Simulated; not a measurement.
# S4Rb4Mn2, r2SCAN: a self-consistent calculation at fixed positions

Program: an electronic-structure code (development build), plane waves with its own PAW datasets. The cell matches entry 1539892 of the Crystallography Open Database, at 1.003 times its volume per atom.

## Input

Lengths are in Å, energies in eV and positions fractional. Keys for the starting density, mixing and convergence are left out.

```yaml
crystal:
  lattice:
    - [0.0, 0.0, 6.301273]
    - [7.126094, 0.0, 0.0]
    - [3.563047, 6.576547, -3.150637]
  atoms:
    - { symbol: S, position: [0.8996, 0.2877, 0.7992] }
    - { symbol: S, position: [0.1004, 0.7123, 0.2008] }
    - { symbol: S, position: [0.6004, 0.0869, 0.2008] }
    - { symbol: S, position: [0.3996, 0.9131, 0.7992] }
    - { symbol: Rb, position: [0.14885, 0.19605, 0.2977] }
    - { symbol: Rb, position: [0.85115, 0.80395, 0.7023] }
    - { symbol: Rb, position: [0.35115, 0.49375, 0.7023] }
    - { symbol: Rb, position: [0.64885, 0.50625, 0.2977] }
    - { symbol: Mn, position: [0.25, 0.0, 0.0] }
    - { symbol: Mn, position: [0.75, 0.0, 0.0] }
kpoints:
  mp_grid: { grid: [3, 3, 3], shift: [0.0, 0.0, 0.5] }
magnetization:
  spin_polarized: false
scf:
  occupations: { method: cold, width: 0.0314 }
  lower_state_search: "off"
hamiltonian:
  pseudopotentials: { kind: paw }
  xc: r2scan
basis:
  ecutwfc: 500
```

## Result

- Free energy: -24548.9149 eV per cell, -2454.8915 eV per atom (its zero depends on the PAW datasets)
- Energy extrapolated to zero smearing: -24548.9167 eV per cell
- Valence electrons: 90
- k-points at the start of the run: 8
- Spin: not polarised

Electrons near each atom are the smooth valence density's integral over a sphere (radii in Å: S 1.32, Rb 1.40, Mn 1.40). The spheres may overlap, only waves up to 11 Å⁻¹ are summed, and the values aren't ionic charges.

| Atom | Electrons |
|---|---|
| S 1 | 5.30 |
| S 2 | 5.30 |
| S 3 | 5.30 |
| S 4 | 5.30 |
| Rb 5 | 7.47 |
| Rb 6 | 7.47 |
| Rb 7 | 7.47 |
| Rb 8 | 7.47 |
| Mn 9 | 14.25 |
| Mn 10 | 14.25 |

Long-wave Fourier components of the smooth valence density, as its integral over the cell times exp(-iG·r), in electrons:

| h k l | d, Å | Re | Im |
|---|---|---|---|
| 0 0 1 | 6.577 | 25.2 | 0.00 |
| 0 1 0 | 6.266 | 24.0 | 0.00 |
| 0 1 1 | 6.266 | 24.0 | 0.00 |
| 1 1 1 | 3.835 | -3.84 | 0.00 |
| 1 1 -1 | 3.835 | 3.84 | 0.00 |
| 1 -1 0 | 3.835 | 3.84 | 0.00 |
| 1 -1 -2 | 3.835 | -3.84 | 0.00 |
| 0 1 2 | 3.734 | 32.4 | 0.00 |
| 0 1 -1 | 3.734 | 32.4 | 0.00 |
| 0 2 1 | 3.563 | 5.37 | 0.00 |
| 0 0 2 | 3.288 | -3.72 | 0.00 |
| 2 0 -1 | 3.151 | 7.94 | 0.00 |
| 0 2 0 | 3.133 | 20.6 | 0.00 |
| 0 2 2 | 3.133 | 20.6 | 0.00 |

This state isn't known to be the ground state.
